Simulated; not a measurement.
# B2Co3Y, PBE: a self-consistent calculation at fixed positions

Program: an electronic-structure code (development build), plane waves with its own PAW datasets. The cell matches entry 1510627 of the Crystallography Open Database, at 1.049 times its volume per atom.

## Input

Lengths are in Å, energies in eV and positions fractional. Keys for the starting density, mixing and convergence are left out.

```yaml
crystal:
  lattice:
    - [2.550844, 4.418187, 0.0]
    - [-2.550844, 4.418187, 0.0]
    - [0.0, 0.0, 3.073612]
  atoms:
    - { symbol: B, position: [0.3333, 0.3334, 0.0] }
    - { symbol: B, position: [0.6666, 0.6667, 0.0] }
    - { symbol: Co, position: [0.5, 0.5, 0.5] }
    - { symbol: Co, position: [0.5, 0.0, 0.5] }
    - { symbol: Co, position: [0.0, 0.5, 0.5] }
    - { symbol: "Y", position: [0.0, 0.0, 0.0] }
kpoints:
  mp_grid: { grid: [4, 4, 6], shift: [0.0, 0.0, 0.0] }
magnetization:
  spin_polarized: false
scf:
  occupations: { method: fermi_dirac }
  lower_state_search: "off"
hamiltonian:
  pseudopotentials: { kind: paw }
  xc: pbe
basis:
  ecutwfc: 420
```

## Result

- Free energy: -19541.8593 eV per cell, -3256.9766 eV per atom (its zero depends on the PAW datasets)
- Energy extrapolated to zero smearing: -19541.7990 eV per cell
- Valence electrons: 68
- k-points at the start of the run: 28
- Spin: not polarised

Electrons near each atom are the smooth valence density's integral over a sphere (radii in Å: B 1.15, Co 1.39, Y 1.40). The spheres may overlap, only waves up to 11 Å⁻¹ are summed, and the values aren't ionic charges.

| Atom | Electrons |
|---|---|
| B 1 | 2.84 |
| B 2 | 2.84 |
| Co 3 | 17.15 |
| Co 4 | 17.15 |
| Co 5 | 17.15 |
| Y 6 | 8.96 |

Long-wave Fourier components of the smooth valence density, as its integral over the cell times exp(-iG·r), in electrons:

| h k l | d, Å | Re | Im |
|---|---|---|---|
| 0 1 0 | 4.418 | -9.24 | 0.00 |
| 1 0 0 | 4.418 | -9.24 | 0.00 |
| 1 1 0 | 4.418 | -9.24 | 0.00 |
| 0 0 1 | 3.074 | -30.1 | 0.00 |
| 1 -1 0 | 2.551 | -5.34 | 0.00 |
| 1 2 0 | 2.551 | -5.34 | 0.00 |
| 2 1 0 | 2.551 | -5.34 | 0.00 |
| 0 1 1 | 2.523 | 14.6 | 0.00 |
| 0 1 -1 | 2.523 | 14.6 | 0.00 |
| 1 0 1 | 2.523 | 14.6 | 0.00 |
| 1 0 -1 | 2.523 | 14.6 | 0.00 |
| 1 1 1 | 2.523 | 14.6 | 0.00 |
| 1 1 -1 | 2.523 | 14.6 | 0.00 |
| 0 2 0 | 2.209 | 33.7 | 0.00 |

This state isn't known to be the ground state.
